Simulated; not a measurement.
# Ca4Si4Mg3, r2SCAN: a self-consistent calculation at fixed positions

Program: an electronic-structure code (development build), plane waves with its own PAW datasets. The cell is a crystal's, with a point defect. It was generated, and needn't be a real material.

## Input

Lengths are in Å, energies in eV and positions fractional. Keys for the starting density, mixing and convergence are left out.

```yaml
crystal:
  lattice:
    - [7.241596, 0.001818, -0.003817]
    - [0.001078, 4.287299, -7.7e-05]
    - [-0.004253, -0.000144, 8.071482]
  atoms:
    - { symbol: Ca, position: [0.014755, 0.246854, 0.675046] }
    - { symbol: Ca, position: [0.481164, 0.772117, 0.165737] }
    - { symbol: Ca, position: [0.528197, 0.256473, 0.805037] }
    - { symbol: Ca, position: [0.973572, 0.75292, 0.319161] }
    - { symbol: Si, position: [0.275998, 0.246963, 0.389206] }
    - { symbol: Si, position: [0.227445, 0.744296, 0.885636] }
    - { symbol: Si, position: [0.779855, 0.282401, 0.13226] }
    - { symbol: Si, position: [0.729999, 0.751529, 0.604966] }
    - { symbol: Mg, position: [0.149076, 0.256783, 0.068988] }
    - { symbol: Mg, position: [0.337945, 0.742491, 0.581442] }
    - { symbol: Mg, position: [0.832295, 0.744827, 0.941541] }
kpoints:
  mp_grid: { grid: [3, 4, 3], shift: [0.5, 0.0, 0.0] }
magnetization:
  spin_polarized: false
scf:
  occupations: { method: gaussian, width: 0.0204 }
  lower_state_search: "off"
hamiltonian:
  pseudopotentials: { kind: paw }
  xc: r2scan
basis:
  ecutwfc: 500
```

## Result

- Free energy: -15625.1416 eV per cell, -1420.4674 eV per atom (its zero depends on the PAW datasets)
- Energy extrapolated to zero smearing: -15625.1406 eV per cell
- Valence electrons: 86
- k-points at the start of the run: 19
- Spin: not polarised

Electrons near each atom are the smooth valence density's integral over a sphere (radii in Å: Ca 1.40, Si 1.40, Mg 1.40). The spheres may overlap, only waves up to 11 Å⁻¹ are summed, and the values aren't ionic charges.

| Atom | Electrons |
|---|---|
| Ca 1 | 8.49 |
| Ca 2 | 8.46 |
| Ca 3 | 8.48 |
| Ca 4 | 8.51 |
| Si 5 | 3.24 |
| Si 6 | 3.37 |
| Si 7 | 3.29 |
| Si 8 | 3.13 |
| Mg 9 | 9.07 |
| Mg 10 | 9.07 |
| Mg 11 | 9.07 |

Long-wave Fourier components of the smooth valence density, as its integral over the cell times exp(-iG·r), in electrons:

| h k l | d, Å | Re | Im |
|---|---|---|---|
| 0 0 1 | 8.072 | 8.31 | 4.19 |
| 1 0 0 | 7.242 | 5.35 | -6.04 |
| 1 0 -1 | 5.393 | 2.33 | 10.1 |
| 1 0 1 | 5.387 | -1.50 | 3.10 |
| 0 1 0 | 4.287 | -0.54 | 8.03 |
| 0 0 2 | 4.036 | -0.96 | -9.37 |
| 0 1 -1 | 3.786 | -9.17 | -4.14 |
| 0 1 1 | 3.786 | 8.49 | -6.02 |
| 1 1 0 | 3.690 | -6.67 | -5.00 |
| 1 -1 0 | 3.688 | 5.46 | 4.75 |
| 2 0 0 | 3.621 | 8.27 | 6.59 |
| 1 0 -2 | 3.527 | 14.3 | -7.01 |
| 1 0 2 | 3.524 | -7.00 | 0.00 |
| 1 1 -1 | 3.357 | -10.6 | -3.71 |

This state isn't known to be the ground state.
